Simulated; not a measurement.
# Nb10, PBE: a self-consistent calculation at fixed positions

Program: an electronic-structure code (development build), plane waves with its own PAW datasets. The cell is a slab in vacuum. It was generated, and needn't be a real material.

## Input

Lengths are in Å, energies in eV and positions fractional. Keys for the starting density, mixing and convergence are left out.

```yaml
crystal:
  lattice:
    - [3.013774, 0.0, 0.0]
    - [0.019869, 2.98433, 0.0]
    - [0.0, 0.0, 30.34318]
  atoms:
    - { symbol: Nb, position: [0.735716, 0.237564, 0.032566] }
    - { symbol: Nb, position: [0.225342, 0.753287, 0.1049] }
    - { symbol: Nb, position: [0.738961, 0.254603, 0.173543] }
    - { symbol: Nb, position: [0.236852, 0.717556, 0.245892] }
    - { symbol: Nb, position: [0.745639, 0.270444, 0.314804] }
    - { symbol: Nb, position: [0.209127, 0.752158, 0.384972] }
    - { symbol: Nb, position: [0.751748, 0.239566, 0.454123] }
    - { symbol: Nb, position: [0.244991, 0.720972, 0.526511] }
    - { symbol: Nb, position: [0.72972, 0.250718, 0.594994] }
    - { symbol: Nb, position: [0.236797, 0.749291, 0.666039] }
kpoints:
  mp_grid: { grid: [6, 6, 1], shift: [0.0, 0.0, 0.0] }
magnetization:
  spin_polarized: false
scf:
  occupations: { method: fermi_dirac }
  lower_state_search: "off"
hamiltonian:
  pseudopotentials: { kind: paw }
  xc: pbe
basis:
  ecutwfc: 420
```

## Result

- Free energy: -45517.3081 eV per cell, -4551.7308 eV per atom (its zero depends on the PAW datasets)
- Energy extrapolated to zero smearing: -45517.0421 eV per cell
- Valence electrons: 130
- k-points at the start of the run: 20
- Spin: not polarised

Electrons near each atom are the smooth valence density's integral over a sphere (radii in Å: Nb 1.40). The spheres may overlap, only waves up to 11 Å⁻¹ are summed, and the values aren't ionic charges.

| Atom | Electrons |
|---|---|
| Nb 1 | 11.17 |
| Nb 2 | 11.32 |
| Nb 3 | 11.35 |
| Nb 4 | 11.35 |
| Nb 5 | 11.39 |
| Nb 6 | 11.38 |
| Nb 7 | 11.35 |
| Nb 8 | 11.36 |
| Nb 9 | 11.35 |
| Nb 10 | 11.19 |

Long-wave Fourier components of the smooth valence density, as its integral over the cell times exp(-iG·r), in electrons:

| h k l | d, Å | Re | Im |
|---|---|---|---|
| 0 0 1 | 30.343 | -27.9 | -38.4 |
| 0 0 2 | 15.172 | 8.74 | -26.5 |
| 0 0 3 | 10.114 | 6.60 | -1.77 |
| 0 0 4 | 7.586 | -7.24 | -5.31 |
| 0 0 5 | 6.069 | 0.38 | -11.2 |
| 0 0 6 | 5.057 | 4.97 | -3.13 |
| 0 0 7 | 4.335 | 0.21 | -0.06 |
| 0 0 8 | 3.793 | -2.44 | -9.26 |
| 0 0 9 | 3.372 | 5.01 | -6.32 |
| 0 0 10 | 3.034 | -0.59 | -0.21 |
| 1 0 0 | 3.014 | 2.09 | 0.26 |
| 1 0 1 | 2.999 | 2.36 | 2.71 |
| 1 0 -1 | 2.999 | -4.43 | 6.01 |
| 0 1 0 | 2.984 | -2.55 | -0.16 |

This state isn't known to be the ground state.
